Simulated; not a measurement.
# Cu2Sc2O4, PBE: a self-consistent calculation at fixed positions

Program: an electronic-structure code (development build), plane waves with its own PAW datasets. The cell matches entry 4000161 of the Crystallography Open Database, at 1.013 times its volume per atom.

## Input

Lengths are in Å, energies in eV and positions fractional. Keys for the starting density, mixing and convergence are left out.

```yaml
crystal:
  lattice:
    - [3.23114918, 0.0, 0.0]
    - [-1.61557459, 2.79825373, 0.0]
    - [0.0, 0.0, 11.45409393]
  atoms:
    - { symbol: Cu, position: [0.3333, 0.6667, 0.25] }
    - { symbol: Cu, position: [0.6666, 0.3333, 0.75] }
    - { symbol: Sc, position: [0.0, 0.0, 0.0] }
    - { symbol: Sc, position: [0.0, 0.0, 0.5] }
    - { symbol: O, position: [0.3333, 0.6667, 0.0895] }
    - { symbol: O, position: [0.6666, 0.3333, 0.5895] }
    - { symbol: O, position: [0.3333, 0.6667, 0.4105] }
    - { symbol: O, position: [0.6667, 0.3334, 0.9105] }
kpoints:
  mp_grid: { grid: [6, 6, 2], shift: [0.0, 0.0, 0.0] }
magnetization:
  spin_polarized: true
scf:
  occupations: { method: fermi_dirac }
hamiltonian:
  pseudopotentials: { kind: paw }
  xc: pbe
total_charge: -1
basis:
  ecutwfc: 420
```

## Result

- Free energy: -19788.9982 eV per cell, -2473.6248 eV per atom (its zero depends on the PAW datasets)
- Energy extrapolated to zero smearing: -19788.9312 eV per cell
- Valence electrons: 85
- k-points at the start of the run: 40
- Spin: collinear, with every site's spin moment under 0.01 μB

Electrons near each atom are the smooth valence density's integral over a sphere (radii in Å: Cu 1.40, Sc 1.40, O 0.95). The spheres may overlap, only waves up to 11 Å⁻¹ are summed, and the values aren't ionic charges.

| Atom | Electrons |
|---|---|
| Cu 1 | 19.08 |
| Cu 2 | 19.08 |
| Sc 3 | 10.07 |
| Sc 4 | 10.07 |
| O 5 | 5.80 |
| O 6 | 5.80 |
| O 7 | 5.80 |
| O 8 | 5.80 |

Long-wave Fourier components of the smooth valence density, as its integral over the cell times exp(-iG·r), in electrons:

| h k l | d, Å | Re | Im |
|---|---|---|---|
| 0 0 2 | 5.727 | -7.14 | 0.00 |
| 0 0 4 | 2.864 | 30.0 | 0.00 |
| 1 0 0 | 2.798 | -10.7 | -0.01 |
| 1 -1 0 | 2.798 | -10.7 | -0.01 |
| 0 1 0 | 2.798 | -10.7 | 0.00 |
| 1 0 1 | 2.718 | -31.7 | -0.01 |
| 1 0 -1 | 2.718 | 31.7 | 0.01 |
| 1 -1 1 | 2.718 | 31.7 | 0.01 |
| 1 -1 -1 | 2.718 | -31.7 | -0.01 |
| 0 1 1 | 2.718 | 31.7 | 0.00 |
| 0 1 -1 | 2.718 | -31.7 | 0.00 |
| 1 0 2 | 2.514 | 20.6 | 0.01 |
| 1 0 -2 | 2.514 | 20.6 | 0.00 |
| 1 -1 2 | 2.514 | 20.6 | 0.00 |

This state isn't known to be the ground state.
